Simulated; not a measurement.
# F4Cs2Ag, r2SCAN: a self-consistent calculation at fixed positions

Program: an electronic-structure code (development build), plane waves with its own PAW datasets. The cell is strained, with displaced atoms. It was generated, and needn't be a real material.

## Input

Lengths are in Å, energies in eV and positions fractional. Keys for the starting density, mixing and convergence are left out.

```yaml
crystal:
  lattice:
    - [0.00729, 4.421739, -0.015559]
    - [4.416653, 0.00729, -0.00505]
    - [2.219794, 2.238616, -6.854783]
  atoms:
    - { symbol: F, position: [0.148618, 0.13839, 0.706207] }
    - { symbol: F, position: [0.858897, 0.865527, 0.285109] }
    - { symbol: Cs, position: [0.383306, 0.368218, 0.263243] }
    - { symbol: Cs, position: [0.618809, 0.668702, 0.71055] }
    - { symbol: F, position: [0.505752, 0.009714, 0.99101] }
    - { symbol: F, position: [0.002262, 0.50971, 0.996857] }
    - { symbol: Ag, position: [0.996331, 0.989967, 0.001351] }
kpoints:
  mp_grid: { grid: [4, 4, 3], shift: [0.5, 0.0, 0.5] }
magnetization:
  spin_polarized: false
scf:
  occupations: { method: cold, width: 0.0654 }
  lower_state_search: "off"
hamiltonian:
  pseudopotentials: { kind: paw }
  xc: r2scan
basis:
  ecutwfc: 500
```

## Result

- Free energy: -22218.7693 eV per cell, -3174.1099 eV per atom (its zero depends on the PAW datasets)
- Energy extrapolated to zero smearing: -22218.7668 eV per cell
- Valence electrons: 65
- k-points at the start of the run: 24
- Spin: not polarised

Electrons near each atom are the smooth valence density's integral over a sphere (radii in Å: F 0.96, Cs 1.40, Ag 1.40). The spheres may overlap, only waves up to 11 Å⁻¹ are summed, and the values aren't ionic charges.

| Atom | Electrons |
|---|---|
| F 1 | 6.72 |
| F 2 | 6.74 |
| Cs 3 | 6.72 |
| Cs 4 | 6.71 |
| F 5 | 6.73 |
| F 6 | 6.73 |
| Ag 7 | 18.29 |

Long-wave Fourier components of the smooth valence density, as the integral over the cell of the density times exp(-iG·r), in electrons:

| h k l | d, Å | Re | Im |
|---|---|---|---|
| 0 0 1 | 6.844 | 25.2 | 0.11 |
| 1 0 1 | 4.216 | 17.4 | -0.25 |
| 0 1 1 | 4.206 | 15.3 | 1.40 |
| 0 1 0 | 4.200 | 17.5 | 1.50 |
| 1 0 0 | 4.199 | 15.5 | 0.34 |
| 0 0 2 | 3.422 | 7.92 | -1.09 |
| 1 0 2 | 3.187 | 8.74 | 0.43 |
| 0 1 2 | 3.177 | 7.86 | 0.83 |
| 0 1 -1 | 3.170 | 8.66 | -0.05 |
| 1 0 -1 | 3.164 | 7.83 | 0.81 |
| 1 1 1 | 3.130 | 19.4 | 1.18 |
| 1 -1 0 | 3.120 | 19.2 | -0.35 |
| 1 1 2 | 2.854 | -3.09 | 0.83 |
| 1 -1 1 | 2.842 | -2.68 | -1.78 |

This state isn't known to be the ground state.
